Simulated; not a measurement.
# O6B2Os6, a composed functional: a self-consistent calculation at fixed positions

Program: an electronic-structure code (development build), plane waves with its own PAW datasets. The cell is a known structure type with other elements put in, then strained and with its atoms displaced. It was generated, and needn't be a real material.

## Input

Lengths are in Å, energies in eV and positions fractional. Keys for the starting density, mixing and convergence are left out.

```yaml
crystal:
  lattice:
    - [7.854976, -0.049751, 0.065717]
    - [-3.970574, 7.221346, -0.24782]
    - [0.026747, -0.101026, 3.18484]
  atoms:
    - { symbol: O, position: [0.566281, 0.154001, 0.254432] }
    - { symbol: O, position: [0.416371, 0.57282, 0.745068] }
    - { symbol: O, position: [0.840647, 0.408672, 0.249463] }
    - { symbol: O, position: [0.427175, 0.838112, 0.740623] }
    - { symbol: O, position: [0.590636, 0.435168, 0.242122] }
    - { symbol: O, position: [0.154385, 0.585322, 0.745388] }
    - { symbol: B, position: [0.661649, 0.330292, 0.258941] }
    - { symbol: B, position: [0.328222, 0.664288, 0.743765] }
    - { symbol: Os, position: [0.291267, 0.35218, 0.252718] }
    - { symbol: Os, position: [0.949005, 0.295758, 0.752254] }
    - { symbol: Os, position: [0.649085, 0.94566, 0.245309] }
    - { symbol: Os, position: [0.704634, 0.648305, 0.754488] }
    - { symbol: Os, position: [0.060859, 0.706928, 0.246291] }
    - { symbol: Os, position: [0.349772, 0.05616, 0.74473] }
kpoints:
  mp_grid: { grid: [3, 3, 6], shift: [0.0, 0.0, 0.0] }
magnetization:
  spin_polarized: false
scf:
  occupations: { method: fermi_dirac }
  lower_state_search: "off"
hamiltonian:
  pseudopotentials: { kind: paw }
  xc: { exchange: rpw86, correlation: vwn5 }
basis:
  ecutwfc: 420
```

## Result

- Free energy: -73089.2079 eV per cell, -5220.6577 eV per atom (its zero depends on the PAW datasets)
- Energy extrapolated to zero smearing: -73088.9733 eV per cell
- Valence electrons: 138
- k-points at the start of the run: 28
- Spin: not polarised

Electrons near each atom are the smooth valence density's integral over a sphere (radii in Å: O 0.95, B 1.15, Os 1.40). The spheres may overlap, only waves up to 11 Å⁻¹ are summed, and the values aren't ionic charges.

| Atom | Electrons |
|---|---|
| O 1 | 6.08 |
| O 2 | 6.12 |
| O 3 | 6.11 |
| O 4 | 6.08 |
| O 5 | 6.11 |
| O 6 | 6.17 |
| B 7 | 7.33 |
| B 8 | 7.59 |
| Os 9 | 14.53 |
| Os 10 | 14.51 |
| Os 11 | 14.49 |
| Os 12 | 14.56 |
| Os 13 | 14.50 |
| Os 14 | 14.50 |

Long-wave Fourier components of the smooth valence density, as its integral over the cell times exp(-iG·r), in electrons:

| h k l | d, Å | Re | Im |
|---|---|---|---|
| 0 1 0 | 7.186 | -14.1 | 0.13 |
| 1 -1 0 | 6.926 | -14.0 | 0.75 |
| 1 0 0 | 6.859 | -13.5 | -0.96 |
| 1 -2 0 | 4.111 | -20.4 | -0.33 |
| 1 1 0 | 4.069 | -19.5 | -0.57 |
| 2 -1 0 | 3.927 | -18.7 | 1.18 |
| 0 2 0 | 3.593 | -2.90 | -0.24 |
| 2 -2 0 | 3.463 | -3.33 | 0.28 |
| 2 0 0 | 3.429 | -3.16 | -1.60 |
| 0 0 1 | 3.180 | -0.13 | -0.01 |
| 0 1 -1 | 2.976 | 8.75 | 0.66 |
| 1 -1 1 | 2.939 | -8.30 | 0.47 |
| 1 0 -1 | 2.902 | -8.40 | 1.00 |
| 1 0 1 | 2.869 | 9.46 | 1.30 |

This state isn't known to be the ground state.
